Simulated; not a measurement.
# F, r2SCAN: a self-consistent calculation at fixed positions

Program: an electronic-structure code (development build), plane waves with its own PAW datasets. The system is an isolated atom, molecule or cluster in a periodic box.

## Input

Lengths are in Å, energies in eV and positions fractional. Keys for the starting density, mixing and convergence are left out.

```yaml
crystal:
  lattice:
    - [8.571823, 0.0, 0.0]
    - [0.0, 9.394936, 0.0]
    - [0.0, 0.0, 11.346112]
  atoms:
    - { symbol: F, position: [0.522803, 0.668175, 0.773932] }
kpoints:
  mp_grid: { grid: [1, 1, 1], shift: [0.0, 0.0, 0.0] }
magnetization:
  spin_polarized: false
scf:
  occupations: { method: cold, width: 0.0908 }
  lower_state_search: "off"
hamiltonian:
  pseudopotentials: { kind: paw }
  xc: r2scan
basis:
  ecutwfc: 500
```

## Result

- Free energy: -804.6389 eV per cell, -804.6389 eV per atom (its zero depends on the PAW datasets)
- Energy extrapolated to zero smearing: -804.6311 eV per cell
- Valence electrons: 7
- k-points at the start of the run: 1
- Spin: not polarised

Electrons near each atom are the smooth valence density's integral over a sphere (radii in Å: F 0.96). The spheres may overlap, only waves up to 11 Å⁻¹ are summed, and the values aren't ionic charges.

| Atom | Electrons |
|---|---|
| F 1 | 6.26 |

Long-wave Fourier components of the smooth valence density, as its integral over the cell times exp(-iG·r), in electrons:

| h k l | d, Å | Re | Im |
|---|---|---|---|
| 0 0 1 | 11.346 | 1.03 | 6.78 |
| 0 1 0 | 9.395 | -3.34 | 5.91 |
| 1 0 0 | 8.572 | -6.67 | 0.96 |
| 0 1 1 | 7.236 | -6.21 | -2.36 |
| 0 1 -1 | 7.236 | 5.23 | 4.10 |
| 1 0 1 | 6.839 | -1.91 | -6.32 |
| 1 0 -1 | 6.839 | -0.05 | 6.60 |
| 1 1 0 | 6.332 | 2.37 | -6.10 |
| 1 -1 0 | 6.332 | 4.00 | 5.18 |
| 0 0 2 | 5.673 | -6.15 | 1.91 |
| 1 1 1 | 5.529 | 6.26 | 1.40 |
| 1 1 -1 | 5.529 | -5.56 | -3.19 |
| 1 -1 1 | 5.529 | -4.43 | 4.63 |
| 1 -1 -1 | 5.529 | 5.60 | -3.11 |

This state isn't known to be the ground state.
